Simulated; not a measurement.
# SmAs, r2SCAN: a self-consistent calculation at fixed positions

Program: an electronic-structure code (development build), plane waves with its own PAW datasets. The cell is a known structure type with other elements put in, at an estimated volume. It was generated, and needn't be a real material.

## Input

Lengths are in Å, energies in eV and positions fractional. Keys for the starting density, mixing and convergence are left out.

```yaml
crystal:
  lattice:
    - [0.0, 2.945814, 2.945814]
    - [2.945814, 0.0, 2.945814]
    - [2.945814, 2.945814, 0.0]
  atoms:
    - { symbol: Sm, position: [0.0, 0.0, 0.0] }
    - { symbol: As, position: [0.5, 0.5, 0.5] }
kpoints:
  mp_grid: { grid: [5, 5, 5], shift: [0.0, 0.0, 0.0] }
magnetization:
  spin_polarized: false
scf:
  occupations: { method: fermi_dirac }
  lower_state_search: standard
hamiltonian:
  pseudopotentials: { kind: paw }
  xc: r2scan
basis:
  ecutwfc: 500
```

## Result

- Free energy: -13120.9141 eV per cell, -6560.4571 eV per atom (its zero depends on the PAW datasets)
- Energy extrapolated to zero smearing: -13120.8261 eV per cell
- Valence electrons: 31
- k-points at the start of the run: 63 (the crystal's symmetry wasn't imposed)
- Spin: not polarised

Electrons near each atom are the smooth valence density's integral over a sphere (radii in Å: Sm 1.40, As 1.40). The spheres may overlap, only waves up to 11 Å⁻¹ are summed, and the values aren't ionic charges.

| Atom | Electrons |
|---|---|
| Sm 1 | 13.67 |
| As 2 | 14.27 |

Long-wave Fourier components of the smooth valence density, as its integral over the cell times exp(-iG·r), in electrons:

| h k l | d, Å | Re | Im |
|---|---|---|---|
| 0 0 1 | 3.401 | -1.33 | 0.00 |
| 0 1 0 | 3.401 | -1.31 | 0.00 |
| 1 0 0 | 3.401 | -1.33 | 0.00 |
| 1 1 1 | 3.401 | -1.33 | 0.00 |
| 0 1 1 | 2.946 | 18.5 | 0.00 |
| 1 0 1 | 2.946 | 18.5 | 0.00 |
| 1 1 0 | 2.946 | 18.5 | 0.00 |
| 0 1 -1 | 2.083 | 12.8 | 0.00 |
| 1 0 -1 | 2.083 | 12.9 | 0.00 |
| 1 1 2 | 2.083 | 12.9 | 0.00 |
| 1 2 1 | 2.083 | 12.8 | 0.00 |
| 1 -1 0 | 2.083 | 12.8 | 0.00 |
| 2 1 1 | 2.083 | 12.9 | 0.00 |
| 1 1 -1 | 1.776 | -2.15 | 0.00 |

This state isn't known to be the ground state.
